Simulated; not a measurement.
# O4PtLa2, a composed functional: a self-consistent calculation at fixed positions

Program: an electronic-structure code (development build), plane waves with its own PAW datasets. The cell is a known structure type with other elements put in, then strained and with its atoms displaced. It was generated, and needn't be a real material.

## Input

Lengths are in Å, energies in eV and positions fractional. Keys for the starting density, mixing and convergence are left out.

```yaml
crystal:
  lattice:
    - [-2.670836, 2.818551, -0.072961]
    - [2.759012, -0.090188, 6.795323]
    - [2.714097, 2.86146, -0.018744]
  atoms:
    - { symbol: O, position: [0.019154, 0.000372, 0.531837] }
    - { symbol: O, position: [0.489365, 0.995653, 0.955457] }
    - { symbol: O, position: [0.153002, 0.333423, 0.839676] }
    - { symbol: O, position: [0.778716, 0.62192, 0.2014] }
    - { symbol: Pt, position: [0.963907, 0.003544, 0.995518] }
    - { symbol: La, position: [0.360491, 0.723209, 0.613708] }
    - { symbol: La, position: [0.585347, 0.231876, 0.350663] }
kpoints:
  mp_grid: { grid: [5, 3, 5], shift: [0.0, 0.0, 0.0] }
magnetization:
  spin_polarized: false
scf:
  occupations: { method: fermi_dirac }
  lower_state_search: "off"
hamiltonian:
  pseudopotentials: { kind: paw }
  xc:
    exchange: { pbe: { weight: 1.0, kappa: 0.929, mu: 0.152 } }
    correlation: lda
basis:
  ecutwfc: 420
```

## Result

- Free energy: -27286.0063 eV per cell, -3898.0009 eV per atom (its zero depends on the PAW datasets)
- Energy extrapolated to zero smearing: -27285.9716 eV per cell
- Valence electrons: 64
- k-points at the start of the run: 38
- Spin: not polarised

Electrons near each atom are the smooth valence density's integral over a sphere (radii in Å: O 0.95, Pt 1.40, La 1.40). The spheres may overlap, only waves up to 11 Å⁻¹ are summed, and the values aren't ionic charges.

| Atom | Electrons |
|---|---|
| O 1 | 5.89 |
| O 2 | 5.89 |
| O 3 | 5.59 |
| O 4 | 5.55 |
| Pt 5 | 17.91 |
| La 6 | 8.13 |
| La 7 | 8.26 |

Long-wave Fourier components of the smooth valence density, as its integral over the cell times exp(-iG·r), in electrons:

| h k l | d, Å | Re | Im |
|---|---|---|---|
| 0 1 0 | 6.764 | 19.9 | -1.30 |
| 0 0 1 | 3.789 | 9.58 | 1.24 |
| 0 1 1 | 3.773 | 9.68 | 0.66 |
| 1 -1 0 | 3.763 | 10.5 | 2.50 |
| 1 0 0 | 3.690 | 8.01 | 1.40 |
| 0 2 0 | 3.382 | 9.95 | -3.58 |
| 1 -2 0 | 2.995 | 7.72 | 2.13 |
| 0 1 -1 | 2.978 | 8.13 | -4.64 |
| 0 2 1 | 2.955 | 6.89 | 3.06 |
| 1 1 0 | 2.887 | 6.94 | -0.22 |
| 1 0 1 | 2.839 | 17.7 | 5.26 |
| 1 -1 -1 | 2.692 | 16.2 | 4.04 |
| 1 -1 1 | 2.649 | -4.38 | 2.72 |
| 1 1 1 | 2.587 | -3.11 | 1.02 |

This state isn't known to be the ground state.
